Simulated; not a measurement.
# Ni2Se2, r2SCAN: a self-consistent calculation at fixed positions

Program: an electronic-structure code (development build), plane waves with its own PAW datasets. The cell is strained, with displaced atoms. It was generated, and needn't be a real material.

## Input

Lengths are in Å, energies in eV and positions fractional. Keys for the starting density, mixing and convergence are left out.

```yaml
crystal:
  lattice:
    - [1.833731, 3.135591, -0.02922]
    - [-1.762416, 3.094417, -0.062434]
    - [0.048369, -0.077062, 5.240194]
  atoms:
    - { symbol: Ni, position: [0.984699, 0.998661, 0.972085] }
    - { symbol: Ni, position: [0.960114, 0.065205, 0.489174] }
    - { symbol: Se, position: [0.281532, 0.375646, 0.245786] }
    - { symbol: Se, position: [0.690618, 0.595721, 0.719389] }
kpoints:
  mp_grid: { grid: [6, 6, 4], shift: [0.5, 0.0, 0.5] }
magnetization:
  spin_polarized: false
scf:
  occupations: { method: gaussian, width: 0.0316 }
  lower_state_search: "off"
hamiltonian:
  pseudopotentials: { kind: paw }
  xc: r2scan
basis:
  ecutwfc: 500
```

## Result

- Free energy: -22647.0008 eV per cell, -5661.7502 eV per atom (its zero depends on the PAW datasets)
- Energy extrapolated to zero smearing: -22647.0000 eV per cell
- Valence electrons: 68
- k-points at the start of the run: 72
- Spin: not polarised

Electrons near each atom are the smooth valence density's integral over a sphere (radii in Å: Ni 1.38, Se 1.40). The spheres may overlap, only waves up to 11 Å⁻¹ are summed, and the values aren't ionic charges.

| Atom | Electrons |
|---|---|
| Ni 1 | 17.84 |
| Ni 2 | 18.29 |
| Se 3 | 15.25 |
| Se 4 | 15.58 |

Long-wave Fourier components of the smooth valence density, as the integral over the cell of the density times exp(-iG·r), in electrons:

| h k l | d, Å | Re | Im |
|---|---|---|---|
| 0 0 1 | 5.238 | -2.48 | 1.49 |
| 1 0 0 | 3.145 | 21.1 | 4.26 |
| 1 1 0 | 3.113 | 18.8 | -2.33 |
| 0 1 0 | 3.082 | 9.53 | -6.98 |
| 1 1 -1 | 2.712 | -17.6 | 0.78 |
| 1 0 1 | 2.698 | -18.3 | -4.26 |
| 1 0 -1 | 2.695 | 19.9 | -3.84 |
| 0 1 -1 | 2.693 | 15.4 | 3.53 |
| 1 1 1 | 2.642 | 17.6 | 10.1 |
| 0 1 1 | 2.621 | -10.5 | 4.40 |
| 0 0 2 | 2.619 | 5.49 | 1.85 |
| 1 1 -2 | 2.034 | 29.1 | -6.09 |
| 0 1 -2 | 2.027 | 29.3 | -10.5 |
| 1 0 2 | 2.014 | 25.9 | 10.6 |

This state isn't known to be the ground state. Spin polarisation was switched off, and a magnetic state may lie much lower.
